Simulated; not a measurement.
# Cu2Bi2K2, HSE06: a self-consistent calculation at fixed positions

Program: an electronic-structure code (development build), plane waves with its own PAW datasets. The cell is a known structure type with other elements put in, at an estimated volume. It was generated, and needn't be a real material.

## Input

Lengths are in Å, energies in eV and positions fractional. Keys for the starting density, mixing and convergence are left out.

```yaml
crystal:
  lattice:
    - [4.683872, 0.0, 0.0]
    - [-2.341936, 4.056356, 0.0]
    - [0.0, 0.0, 9.353869]
  atoms:
    - { symbol: Cu, position: [0.3333, 0.6667, 0.75], spin: 1.0 }
    - { symbol: Cu, position: [0.6666, 0.3333, 0.25], spin: -1.0 }
    - { symbol: Bi, position: [0.3333, 0.6667, 0.25] }
    - { symbol: Bi, position: [0.6666, 0.3333, 0.75] }
    - { symbol: K, position: [0.0, 0.0, 0.0] }
    - { symbol: K, position: [0.0, 0.0, 0.5] }
kpoints:
  mp_grid: { grid: [3, 3, 1], shift: [0, 0, 0] }
magnetization:
  spin_polarized: true
scf:
  occupations: { method: fermi_dirac }
hamiltonian:
  pseudopotentials: { kind: paw }
  xc: hse06
basis:
  ecutwfc: 420
```

## Result

The hybrid ran on the mesh above. Its free energy and density were then corrected to a 5×5×2 mesh, by adding the change that a PBE run showed between the two meshes.

- Free energy: -41126.8583 eV per cell, -6854.4764 eV per atom (its zero depends on the PAW datasets)
- Valence electrons: 86
- k-points at the start of the run: 5
- Spin: collinear
- Total spin moment of the cell: about 0.4 μB

Electrons near each atom are the smooth valence density's integral over a sphere (radii in Å: Cu 1.40, Bi 1.40, K 1.40). The spheres may overlap, only waves up to 11 Å⁻¹ are summed, and the values aren't ionic charges. The spin moments are the program's own, from other spheres that don't overlap.

| Atom | Electrons | Spin moment, μB |
|---|---|---|
| Cu 1 | 18.34 | 0.03 |
| Cu 2 | 18.34 | 0.03 |
| Bi 3 | 12.95 | 0.16 |
| Bi 4 | 12.95 | 0.16 |
| K 5 | 7.86 | 0.03 |
| K 6 | 7.86 | 0.03 |

Long-wave Fourier components of the smooth valence density, as its integral over the cell times exp(-iG·r), in electrons:

| h k l | d, Å | Re | Im |
|---|---|---|---|
| 0 0 2 | 4.677 | -42.8 | 0.00 |
| 0 1 0 | 4.056 | -14.0 | 0.00 |
| 1 0 0 | 4.056 | -14.0 | -0.01 |
| 1 -1 0 | 4.056 | -14.0 | -0.01 |
| 0 1 1 | 3.721 | -10.7 | 0.00 |
| 0 1 -1 | 3.721 | 10.7 | 0.00 |
| 1 0 1 | 3.721 | 10.7 | 0.00 |
| 1 0 -1 | 3.721 | -10.7 | 0.00 |
| 1 -1 1 | 3.721 | -10.7 | 0.00 |
| 1 -1 -1 | 3.721 | 10.7 | 0.00 |
| 0 1 2 | 3.064 | 33.1 | 0.00 |
| 0 1 -2 | 3.064 | 33.1 | 0.00 |
| 1 0 2 | 3.064 | 33.1 | 0.01 |
| 1 0 -2 | 3.064 | 33.1 | 0.01 |

This state isn't known to be the ground state.
